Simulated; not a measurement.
# Ca2Mo2O8, PBE: a self-consistent calculation at fixed positions

Program: an electronic-structure code (development build), plane waves with its own PAW datasets. The cell is strained, with displaced atoms. It was generated, and needn't be a real material.

## Input

Lengths are in Å, energies in eV and positions fractional. Keys for the starting density, mixing and convergence are left out.

```yaml
crystal:
  lattice:
    - [-2.54183312, 5.27624969, 2.62037263]
    - [2.43524785, -5.25795258, 2.55988417]
    - [2.52260685, 5.24896427, -2.5821188]
  atoms:
    - { symbol: Ca, position: [0.60921226, 0.25726008, 0.85670612] }
    - { symbol: Ca, position: [0.38640532, 0.72578019, 0.13352758] }
    - { symbol: Mo, position: [0.13386357, 0.27504155, 0.39588891] }
    - { symbol: Mo, position: [0.89673365, 0.76105427, 0.62111851] }
    - { symbol: O, position: [0.1719745, 0.13897018, 0.87775229] }
    - { symbol: O, position: [0.75810876, 0.40165008, 0.57125366] }
    - { symbol: O, position: [0.82682019, 0.8736152, 0.1160861] }
    - { symbol: O, position: [0.24092859, 0.61804006, 0.44138429] }
    - { symbol: O, position: [0.05368111, 0.32776782, 0.72173911] }
    - { symbol: O, position: [0.36871997, 0.13224431, 0.19063641] }
    - { symbol: O, position: [0.96143401, 0.69362998, 0.29574113] }
    - { symbol: O, position: [0.60567738, 0.81853754, 0.77923046] }
kpoints:
  mp_grid: { grid: [4, 5, 4], shift: [0.0, 0.5, 0.0] }
magnetization:
  spin_polarized: false
scf:
  occupations: { method: fermi_dirac }
  lower_state_search: "off"
hamiltonian:
  pseudopotentials: { kind: paw }
  xc: pbe
basis:
  ecutwfc: 420
```

## Result

- Free energy: -18090.2151 eV per cell, -1507.5179 eV per atom (its zero depends on the PAW datasets)
- Energy extrapolated to zero smearing: -18090.2151 eV per cell
- Valence electrons: 96
- k-points at the start of the run: 42
- Spin: not polarised

Electrons near each atom are the smooth valence density's integral over a sphere (radii in Å: Ca 1.40, Mo 1.40, O 0.95). The spheres may overlap, only waves up to 11 Å⁻¹ are summed, and the values aren't ionic charges.

| Atom | Electrons |
|---|---|
| Ca 1 | 8.67 |
| Ca 2 | 8.78 |
| Mo 3 | 14.91 |
| Mo 4 | 15.65 |
| O 5 | 6.13 |
| O 6 | 6.06 |
| O 7 | 5.87 |
| O 8 | 6.08 |
| O 9 | 5.79 |
| O 10 | 5.68 |
| O 11 | 5.82 |
| O 12 | 5.69 |

Long-wave Fourier components of the smooth valence density, as its integral over the cell times exp(-iG·r), in electrons:

| h k l | d, Å | Re | Im |
|---|---|---|---|
| 1 -1 1 | 5.263 | 3.44 | 1.00 |
| 1 0 0 | 4.660 | 11.8 | -2.65 |
| 0 1 -1 | 4.634 | 8.47 | -0.44 |
| 1 -1 0 | 4.490 | 8.30 | 0.38 |
| 0 0 1 | 4.478 | -7.31 | 2.05 |
| 1 0 -1 | 3.627 | -1.72 | 0.16 |
| 0 1 0 | 3.537 | -1.64 | 1.39 |
| 2 -1 0 | 2.997 | 28.5 | -1.05 |
| 0 1 -2 | 2.976 | -25.8 | 0.96 |
| 1 0 1 | 2.939 | -28.1 | 0.64 |
| 1 -2 1 | 2.932 | 23.5 | 0.32 |
| 2 -1 1 | 2.914 | -6.48 | 2.79 |
| 1 -2 2 | 2.895 | -8.41 | -0.36 |
| 2 -2 1 | 2.868 | 5.84 | 1.16 |

This state isn't known to be the ground state.
